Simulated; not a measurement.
# HoS, PBE +U: a self-consistent calculation at fixed positions

Program: an electronic-structure code (development build), plane waves with its own PAW datasets. The cell is a known structure type with other elements put in, at an estimated volume. It was generated, and needn't be a real material.

## Input

Lengths are in Å, energies in eV and positions fractional. Keys for the starting density, mixing and convergence are left out.

```yaml
crystal:
  lattice:
    - [0.0, 2.950102, 2.950102]
    - [2.950102, 0.0, 2.950102]
    - [2.950102, 2.950102, 0.0]
  atoms:
    - { symbol: Ho, position: [0.5, 0.5, 0.5] }
    - { symbol: S, position: [0.0, 0.0, 0.0] }
kpoints:
  mp_grid: { grid: [5, 5, 5], shift: [0.0, 0.0, 0.0] }
magnetization:
  spin_polarized: false
scf:
  occupations: { method: methfessel_paxton, width: 0.1262 }
hamiltonian:
  pseudopotentials: { kind: paw }
  xc: pbe
  hubbard:
    projectors: all-electron-ortho-atomic
    sites: [{ species: Ho, l: f, u_eff: 6.72 }]
basis:
  ecutwfc: 420
```

## Result

- Free energy: -12220.4269 eV per cell, -6110.2135 eV per atom (its zero depends on the PAW datasets)
- Energy extrapolated to zero smearing: -12220.4210 eV per cell
- Valence electrons: 27
- k-points at the start of the run: 63 (the crystal's symmetry wasn't imposed)
- Spin: not polarised

Electrons near each atom are the smooth valence density's integral over a sphere (radii in Å: Ho 1.40, S 1.32). The spheres may overlap, only waves up to 11 Å⁻¹ are summed, and the values aren't ionic charges.

| Atom | Electrons |
|---|---|
| Ho 1 | 18.88 |
| S 2 | 5.36 |

Eigenvalues of the Hubbard occupation matrices (for one spin):

- Ho 1 4f: 0.00 0.41 1.00 1.00 1.00 1.00 1.00

Long-wave Fourier components of the smooth valence density, as its integral over the cell times exp(-iG·r), in electrons:

| h k l | d, Å | Re | Im |
|---|---|---|---|
| 0 1 0 | 3.406 | -11.5 | 0.00 |
| 1 0 0 | 3.406 | -11.5 | 0.00 |
| 1 1 1 | 3.406 | -11.5 | 0.00 |
| 0 0 1 | 3.406 | -11.5 | 0.00 |
| 0 1 1 | 2.950 | 16.1 | 0.00 |
| 1 0 1 | 2.950 | 16.1 | 0.00 |
| 1 1 0 | 2.950 | 16.1 | 0.00 |
| 1 1 2 | 2.086 | 10.9 | 0.00 |
| 1 -1 0 | 2.086 | 10.9 | 0.00 |
| 0 1 -1 | 2.086 | 10.9 | 0.00 |
| 1 0 -1 | 2.086 | 10.9 | 0.00 |
| 1 2 1 | 2.086 | 10.9 | 0.00 |
| 2 1 1 | 2.086 | 10.9 | 0.00 |
| 0 2 1 | 1.779 | -7.79 | 0.00 |

This state isn't known to be the ground state.
